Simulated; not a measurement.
# Li4Si2Ca2, r2SCAN: a self-consistent calculation at fixed positions

Program: an electronic-structure code (development build), plane waves with its own PAW datasets. The cell is a known structure type with other elements put in, at an estimated volume. It was generated, and needn't be a real material.

## Input

Lengths are in Å, energies in eV and positions fractional. Keys for the starting density, mixing and convergence are left out.

```yaml
crystal:
  lattice:
    - [4.543755, 0.0, 0.0]
    - [0.0, 6.470537, 0.0]
    - [0.0, 0.0, 5.991238]
  atoms:
    - { symbol: Li, position: [0.0, 0.25, 0.598] }
    - { symbol: Li, position: [0.0, 0.75, 0.598] }
    - { symbol: Li, position: [0.5, 0.25, 0.402] }
    - { symbol: Li, position: [0.5, 0.75, 0.402] }
    - { symbol: Si, position: [0.0, 0.5, 0.302] }
    - { symbol: Si, position: [0.5, 0.0, 0.698] }
    - { symbol: Ca, position: [0.0, 0.0, 0.098] }
    - { symbol: Ca, position: [0.5, 0.5, 0.902] }
kpoints:
  mp_grid: { grid: [4, 3, 3], shift: [0.0, 0.0, 0.0] }
magnetization:
  spin_polarized: false
scf:
  occupations: { method: fermi_dirac }
  lower_state_search: "off"
hamiltonian:
  pseudopotentials: { kind: paw }
  xc: r2scan
basis:
  ecutwfc: 500
```

## Result

- Free energy: -5744.1384 eV per cell, -718.0173 eV per atom (its zero depends on the PAW datasets)
- Energy extrapolated to zero smearing: -5744.1143 eV per cell
- Valence electrons: 40
- k-points at the start of the run: 12
- Spin: not polarised

Electrons near each atom are the smooth valence density's integral over a sphere (radii in Å: Li 1.40, Si 1.40, Ca 1.40). The spheres may overlap, only waves up to 11 Å⁻¹ are summed, and the values aren't ionic charges.

| Atom | Electrons |
|---|---|
| Li 1 | 2.78 |
| Li 2 | 2.78 |
| Li 3 | 2.78 |
| Li 4 | 2.78 |
| Si 5 | 3.12 |
| Si 6 | 3.12 |
| Ca 7 | 8.30 |
| Ca 8 | 8.30 |

Long-wave Fourier components of the smooth valence density, as the integral over the cell of the density times exp(-iG·r), in electrons:

| h k l | d, Å | Re | Im |
|---|---|---|---|
| 0 0 1 | 5.991 | 3.09 | 0.00 |
| 0 1 1 | 4.396 | 0.00 | -3.63 |
| 0 1 -1 | 4.396 | 0.00 | 3.63 |
| 1 1 0 | 3.719 | 9.28 | 0.00 |
| 1 -1 0 | 3.719 | 9.28 | 0.00 |
| 1 0 1 | 3.620 | 0.00 | -6.03 |
| 1 0 -1 | 3.620 | 0.00 | 6.03 |
| 0 2 0 | 3.235 | 6.72 | 0.00 |
| 1 1 1 | 3.159 | 10.3 | 0.00 |
| 1 1 -1 | 3.159 | 10.3 | 0.00 |
| 1 -1 1 | 3.159 | 10.3 | 0.00 |
| 1 -1 -1 | 3.159 | 10.3 | 0.00 |
| 0 0 2 | 2.996 | 4.67 | 0.00 |
| 0 2 1 | 2.847 | 14.0 | 0.00 |

This state isn't known to be the ground state.
